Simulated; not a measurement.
# F2Br8Gd2, a composed functional: a self-consistent calculation at fixed positions

Program: an electronic-structure code (development build), plane waves with its own PAW datasets. The cell is a known structure type with other elements put in, at an estimated volume. It was generated, and needn't be a real material.

## Input

Lengths are in Å, energies in eV and positions fractional. Keys for the starting density, mixing and convergence are left out.

```yaml
crystal:
  lattice:
    - [0.0, 6.678702, 0.0]
    - [6.678702, 0.0, 0.0]
    - [3.339351, 3.339351, -6.801157]
  atoms:
    - { symbol: F, position: [0.375, 0.125, 0.75] }
    - { symbol: F, position: [0.625, 0.875, 0.25] }
    - { symbol: Br, position: [0.8758, 0.6733, 0.0894] }
    - { symbol: Br, position: [0.1733, 0.0348, 0.5894] }
    - { symbol: Br, position: [0.5348, 0.2373, 0.0894] }
    - { symbol: Br, position: [0.7373, 0.3758, 0.5894] }
    - { symbol: Br, position: [0.1242, 0.3267, 0.9106] }
    - { symbol: Br, position: [0.8267, 0.9652, 0.4106] }
    - { symbol: Br, position: [0.4652, 0.7627, 0.9106] }
    - { symbol: Br, position: [0.2627, 0.6242, 0.4106] }
    - { symbol: Gd, position: [0.875, 0.625, 0.75] }
    - { symbol: Gd, position: [0.125, 0.375, 0.25] }
kpoints:
  mp_grid: { grid: [3, 3, 3], shift: [0.0, 0.0, 0.5] }
magnetization:
  spin_polarized: false
scf:
  occupations: { method: fermi_dirac }
  lower_state_search: "off"
hamiltonian:
  pseudopotentials: { kind: paw }
  xc: { exchange: { slater: 0.48, pbe: 0.52 }, correlation: pbe }
basis:
  ecutwfc: 420
```

## Result

- Free energy: -41754.1159 eV per cell, -3479.5097 eV per atom (its zero depends on the PAW datasets)
- Energy extrapolated to zero smearing: -41753.2451 eV per cell
- Valence electrons: 106
- k-points at the start of the run: 6
- Spin: not polarised

Electrons near each atom are the smooth valence density's integral over a sphere (radii in Å: F 0.96, Br 1.40, Gd 1.40). The spheres may overlap, only waves up to 11 Å⁻¹ are summed, and the values aren't ionic charges.

| Atom | Electrons |
|---|---|
| F 1 | 6.51 |
| F 2 | 6.51 |
| Br 3 | 5.96 |
| Br 4 | 5.96 |
| Br 5 | 5.96 |
| Br 6 | 5.96 |
| Br 7 | 5.96 |
| Br 8 | 5.96 |
| Br 9 | 5.96 |
| Br 10 | 5.96 |
| Gd 11 | 15.77 |
| Gd 12 | 15.77 |

Long-wave Fourier components of the smooth valence density, as its integral over the cell times exp(-iG·r), in electrons:

| h k l | d, Å | Re | Im |
|---|---|---|---|
| 0 1 0 | 5.995 | -13.4 | 0.00 |
| 0 1 1 | 5.995 | -13.4 | 0.00 |
| 1 0 0 | 5.995 | 13.4 | 0.00 |
| 1 0 1 | 5.995 | -13.4 | 0.00 |
| 1 1 0 | 3.879 | -35.3 | 0.00 |
| 1 1 2 | 3.879 | 35.3 | 0.00 |
| 1 -1 1 | 3.879 | 35.3 | 0.00 |
| 1 -1 -1 | 3.879 | -35.3 | 0.00 |
| 0 1 2 | 3.751 | 1.29 | 0.00 |
| 0 1 -1 | 3.751 | 1.29 | 0.00 |
| 1 0 2 | 3.751 | -1.29 | 0.00 |
| 1 0 -1 | 3.751 | 1.29 | 0.00 |
| 0 0 2 | 3.401 | -22.3 | 0.00 |
| 0 2 1 | 3.339 | 14.6 | 0.00 |

This state isn't known to be the ground state.
